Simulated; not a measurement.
# CuCl2Ca2O2, r2SCAN +U: a self-consistent calculation at fixed positions

Program: an electronic-structure code (development build), plane waves with its own PAW datasets. The cell matches entry 1550295 of the Crystallography Open Database, at 0.964 times its volume per atom.

## Input

Lengths are in Å, energies in eV and positions fractional. Keys for the starting density, mixing and convergence are left out.

```yaml
crystal:
  lattice:
    - [-1.91059589, 1.91059589, 7.42509525]
    - [1.91059589, -1.91059589, 7.42509525]
    - [1.91059589, 1.91059589, -7.42509525]
  atoms:
    - { symbol: Cu, position: [0.5, 0.5, 0.0] }
    - { symbol: Cl, position: [0.31738, 0.31738, 0.0] }
    - { symbol: Cl, position: [0.68262, 0.68262, 0.0] }
    - { symbol: Ca, position: [0.10434, 0.10434, 0.0] }
    - { symbol: Ca, position: [0.89566, 0.89566, 0.0] }
    - { symbol: O, position: [0.5, 0.0, 0.5] }
    - { symbol: O, position: [0.0, 0.5, 0.5] }
kpoints:
  mp_grid: { grid: [5, 5, 7], shift: [0.0, 0.0, 0.0] }
magnetization:
  spin_polarized: true
scf:
  occupations: { method: fermi_dirac }
hamiltonian:
  pseudopotentials: { kind: paw }
  xc: r2scan
  hubbard:
    projectors: all-electron-ortho-atomic
    sites: [{ species: Cu, l: d, u: 3.09, j: 0.99 }]
basis:
  ecutwfc: 500
```

## Result

- Free energy: -13589.3729 eV per cell, -1941.3390 eV per atom (its zero depends on the PAW datasets)
- Energy extrapolated to zero smearing: -13589.3662 eV per cell
- Valence electrons: 65
- k-points at the start of the run: 54
- Spin: collinear
- Total spin moment of the cell: about 0.7 μB

Electrons near each atom are the smooth valence density's integral over a sphere (radii in Å: Cu 1.40, Cl 1.28, Ca 1.40, O 0.95). The spheres may overlap, only waves up to 11 Å⁻¹ are summed, and the values aren't ionic charges. The spin moments are the program's own, from other spheres that don't overlap.

| Atom | Electrons | Spin moment, μB |
|---|---|---|
| Cu 1 | 19.43 | 0.48 |
| Cl 2 | 6.29 | 0.00 |
| Cl 3 | 6.29 | 0.00 |
| Ca 4 | 8.49 | 0.00 |
| Ca 5 | 8.49 | 0.00 |
| O 6 | 5.76 | 0.08 |
| O 7 | 5.76 | 0.08 |

Eigenvalues of the Hubbard occupation matrices (spin up; spin down):

- Cu 1 3d: 0.94 0.98 1.00 1.00 1.00; 0.51 0.97 1.00 1.00 1.00

Long-wave Fourier components of the smooth valence density, as its integral over the cell times exp(-iG·r), in electrons:

| h k l | d, Å | Re | Im |
|---|---|---|---|
| 1 1 -1 | 7.425 | 25.8 | 0.00 |
| 2 2 -2 | 3.712 | 13.4 | 0.00 |
| 0 1 0 | 3.701 | -9.02 | 0.00 |
| 0 1 -1 | 3.701 | -9.02 | 0.00 |
| 1 0 0 | 3.701 | -9.02 | 0.00 |
| 1 0 -1 | 3.701 | -9.02 | 0.00 |
| 1 2 -2 | 3.025 | -11.9 | 0.00 |
| 1 2 -1 | 3.025 | -11.9 | 0.00 |
| 2 1 -2 | 3.025 | -11.9 | 0.00 |
| 2 1 -1 | 3.025 | -11.9 | 0.00 |
| 0 0 1 | 2.702 | 21.6 | 0.00 |
| 1 -1 0 | 2.702 | 21.6 | 0.00 |
| 0 2 -1 | 2.539 | 4.30 | 0.00 |
| 1 1 0 | 2.539 | 4.30 | 0.00 |

This state isn't known to be the ground state.
